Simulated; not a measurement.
# As4KClO6, r2SCAN: a self-consistent calculation at fixed positions

Program: an electronic-structure code (development build), plane waves with its own PAW datasets. The cell is strained, with displaced atoms. It was generated, and needn't be a real material.

## Input

Lengths are in Å, energies in eV and positions fractional. Keys for the starting density, mixing and convergence are left out.

```yaml
crystal:
  lattice:
    - [5.141902, -0.163407, -0.017173]
    - [-2.712466, 4.731144, 0.108244]
    - [-0.029078, 0.194846, 8.718044]
  atoms:
    - { symbol: As, position: [0.363233, 0.689711, 0.293667] }
    - { symbol: As, position: [0.711885, 0.375858, 0.282703] }
    - { symbol: As, position: [0.33197, 0.658929, 0.693222] }
    - { symbol: As, position: [0.661313, 0.329775, 0.717627] }
    - { symbol: K, position: [0.008354, 0.041647, 0.023065] }
    - { symbol: Cl, position: [0.975915, 0.009825, 0.491065] }
    - { symbol: O, position: [0.538043, 0.541442, 0.201277] }
    - { symbol: O, position: [0.003036, 0.486621, 0.187189] }
    - { symbol: O, position: [0.493343, 0.977561, 0.17335] }
    - { symbol: O, position: [0.455794, 0.45567, 0.803789] }
    - { symbol: O, position: [0.499014, 0.018879, 0.821851] }
    - { symbol: O, position: [0.024689, 0.491452, 0.808449] }
kpoints:
  mp_grid: { grid: [4, 4, 2], shift: [0.5, 0.5, 0.0] }
magnetization:
  spin_polarized: false
scf:
  occupations: { method: gaussian, width: 0.035 }
  lower_state_search: "off"
hamiltonian:
  pseudopotentials: { kind: paw }
  xc: r2scan
basis:
  ecutwfc: 500
```

## Result

- Free energy: -25494.3528 eV per cell, -2124.5294 eV per atom (its zero depends on the PAW datasets)
- Energy extrapolated to zero smearing: -25494.3528 eV per cell
- Valence electrons: 112
- k-points at the start of the run: 16
- Spin: not polarised

Electrons near each atom are the smooth valence density's integral over a sphere (radii in Å: As 1.40, K 1.40, Cl 1.28, O 0.95). The spheres may overlap, only waves up to 11 Å⁻¹ are summed, and the values aren't ionic charges.

| Atom | Electrons |
|---|---|
| As 1 | 15.61 |
| As 2 | 15.99 |
| As 3 | 15.05 |
| As 4 | 15.76 |
| K 5 | 7.81 |
| Cl 6 | 6.17 |
| O 7 | 5.97 |
| O 8 | 6.10 |
| O 9 | 5.82 |
| O 10 | 5.88 |
| O 11 | 5.81 |
| O 12 | 5.94 |

Long-wave Fourier components of the smooth valence density, as its integral over the cell times exp(-iG·r), in electrons:

| h k l | d, Å | Re | Im |
|---|---|---|---|
| 0 0 1 | 8.712 | 0.33 | -1.79 |
| 0 1 0 | 4.639 | -24.0 | -0.56 |
| 1 -1 0 | 4.615 | -22.3 | 4.65 |
| 1 0 0 | 4.379 | -21.5 | 1.39 |
| 0 0 2 | 4.356 | -51.3 | -2.89 |
| 0 1 1 | 4.171 | 11.8 | -4.38 |
| 1 -1 -1 | 4.123 | 0.56 | -0.52 |
| 1 -1 1 | 4.035 | 3.32 | -2.17 |
| 0 1 -1 | 4.023 | -1.55 | -3.84 |
| 1 0 1 | 3.939 | 8.56 | -2.58 |
| 1 0 -1 | 3.887 | -1.93 | 2.33 |
| 0 1 2 | 3.247 | 38.0 | -1.37 |
| 1 -1 -2 | 3.209 | 28.6 | 2.46 |
| 1 -1 2 | 3.128 | 31.8 | 2.57 |

This state isn't known to be the ground state.
